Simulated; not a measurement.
# F6CdSn, r2SCAN: a self-consistent calculation at fixed positions

Program: an electronic-structure code (development build), plane waves with its own PAW datasets. The cell is a slab in vacuum. It was generated, and needn't be a real material.

## Input

Lengths are in Å, energies in eV and positions fractional. Keys for the starting density, mixing and convergence are left out.

```yaml
crystal:
  lattice:
    - [5.67662, 0.0, 0.0]
    - [0.102076, 5.444582, 0.0]
    - [0.0, 0.0, 19.89709361]
  atoms:
    - { symbol: F, position: [0.020854, 0.13117, 0.51049164] }
    - { symbol: F, position: [0.927946, 0.647744, 0.54378114] }
    - { symbol: F, position: [0.143577, 0.73469, 0.42719807] }
    - { symbol: F, position: [0.694935, 0.555195, 0.43156847] }
    - { symbol: F, position: [0.354605, 0.572216, 0.57280193] }
    - { symbol: F, position: [0.5706, 0.914351, 0.49381443] }
    - { symbol: Cd, position: [0.372856, 0.347386, 0.46749282] }
    - { symbol: Sn, position: [0.892018, 0.824338, 0.4712751] }
kpoints:
  mp_grid: { grid: [3, 4, 1], shift: [0.5, 0.5, 0.0] }
magnetization:
  spin_polarized: false
scf:
  occupations: { method: fermi_dirac }
  lower_state_search: "off"
hamiltonian:
  pseudopotentials: { kind: paw }
  xc: r2scan
efield:
  axis: 3
  dipole_correction: true
  amplitude: 0.0
basis:
  ecutwfc: 500
```

## Result

- Free energy: -19162.2669 eV per cell, -2395.2834 eV per atom (its zero depends on the PAW datasets)
- Energy extrapolated to zero smearing: -19162.2368 eV per cell
- Valence electrons: 76
- k-points at the start of the run: 6
- Spin: not polarised

Electrons near each atom are the smooth valence density's integral over a sphere (radii in Å: F 0.96, Cd 1.40, Sn 1.40). The spheres may overlap, only waves up to 11 Å⁻¹ are summed, and the values aren't ionic charges.

| Atom | Electrons |
|---|---|
| F 1 | 6.69 |
| F 2 | 6.85 |
| F 3 | 6.86 |
| F 4 | 6.74 |
| F 5 | 6.53 |
| F 6 | 6.71 |
| Cd 7 | 18.28 |
| Sn 8 | 13.71 |

Long-wave Fourier components of the smooth valence density, as its integral over the cell times exp(-iG·r), in electrons:

| h k l | d, Å | Re | Im |
|---|---|---|---|
| 0 0 1 | 19.897 | -72.3 | -7.02 |
| 0 0 2 | 9.948 | 62.0 | 13.0 |
| 0 0 3 | 6.632 | -47.2 | -17.2 |
| 1 0 0 | 5.676 | 0.97 | -4.68 |
| 1 0 1 | 5.458 | -0.23 | 4.62 |
| 1 0 -1 | 5.458 | -1.82 | 3.63 |
| 0 1 0 | 5.445 | -11.7 | 11.5 |
| 0 1 1 | 5.252 | 10.6 | -9.83 |
| 0 1 -1 | 5.252 | 9.53 | -10.6 |
| 0 0 4 | 4.974 | 30.8 | 19.2 |
| 1 0 2 | 4.930 | -0.03 | -3.98 |
| 1 0 -2 | 4.930 | 2.37 | -1.22 |
| 0 1 2 | 4.776 | -6.35 | 5.77 |
| 0 1 -2 | 4.776 | -4.97 | 7.25 |

This state isn't known to be the ground state.
